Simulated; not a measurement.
# PdO2Ag2, r2SCAN with spin-orbit coupling: a self-consistent calculation at fixed positions

Program: an electronic-structure code (development build), plane waves with its own PAW datasets. The cell matches entry 1509691 of the Crystallography Open Database, at 1.011 times its volume per atom.

## Input

Lengths are in Å, energies in eV and positions fractional. Keys for the starting density, mixing and convergence are left out.

```yaml
crystal:
  lattice:
    - [0.0, 3.019095, 0.0]
    - [4.571981, 0.0, 0.0]
    - [2.28599, 1.509547, -4.967037]
  atoms:
    - { symbol: Pd, position: [0.0, 0.0, 0.0], spin: 1, spin_axis: [0.403, 0.26612, -0.87565] }
    - { symbol: O, position: [0.3627, 0.8627, 0.2746] }
    - { symbol: O, position: [0.6373, 0.1373, 0.7254] }
    - { symbol: Ag, position: [0.35758, 0.35758, 0.28484] }
    - { symbol: Ag, position: [0.64242, 0.64242, 0.71516] }
kpoints:
  mp_grid: { grid: [6, 4, 4], shift: [0.0, 0.0, 0.0] }
magnetization:
  noncollinear: true
  spin_orbit: true
scf:
  occupations: { method: fermi_dirac }
hamiltonian:
  pseudopotentials: { kind: paw_fr }
  xc: r2scan
basis:
  ecutwfc: 500
```

## Result

- Free energy: -23304.4943 eV per cell, -4660.8989 eV per atom (its zero depends on the PAW datasets)
- Energy extrapolated to zero smearing: -23304.4906 eV per cell
- Valence electrons: 68
- k-points at the start of the run: 52
- Spin: spinor wavefunctions, with every site's spin moment under 0.01 μB

Electrons near each atom are the smooth valence density's integral over a sphere (radii in Å: Pd 1.40, O 0.95, Ag 1.40). The spheres may overlap, only waves up to 11 Å⁻¹ are summed, and the values aren't ionic charges.

| Atom | Electrons |
|---|---|
| Pd 1 | 17.60 |
| O 2 | 5.63 |
| O 3 | 5.63 |
| Ag 4 | 17.96 |
| Ag 5 | 17.96 |

Long-wave Fourier components of the smooth valence density, as its integral over the cell times exp(-iG·r), in electrons:

| h k l | d, Å | Re | Im |
|---|---|---|---|
| 0 0 1 | 4.967 | 6.44 | 0.00 |
| 0 1 0 | 4.153 | 1.76 | 0.00 |
| 0 1 1 | 4.153 | 1.76 | 0.00 |
| 1 0 0 | 2.889 | -9.73 | 0.00 |
| 1 0 1 | 2.889 | -9.73 | 0.00 |
| 0 1 -1 | 2.682 | 24.3 | 0.00 |
| 0 1 2 | 2.682 | 24.3 | 0.00 |
| 1 -1 0 | 2.519 | 24.1 | 0.00 |
| 1 1 1 | 2.519 | 24.1 | 0.00 |
| 0 0 2 | 2.483 | -17.1 | 0.00 |
| 0 2 1 | 2.286 | 35.7 | 0.00 |
| 1 1 0 | 2.247 | 5.62 | 0.00 |
| 1 -1 -1 | 2.247 | 5.62 | 0.00 |
| 1 -1 1 | 2.247 | 5.62 | 0.00 |

This state isn't known to be the ground state.
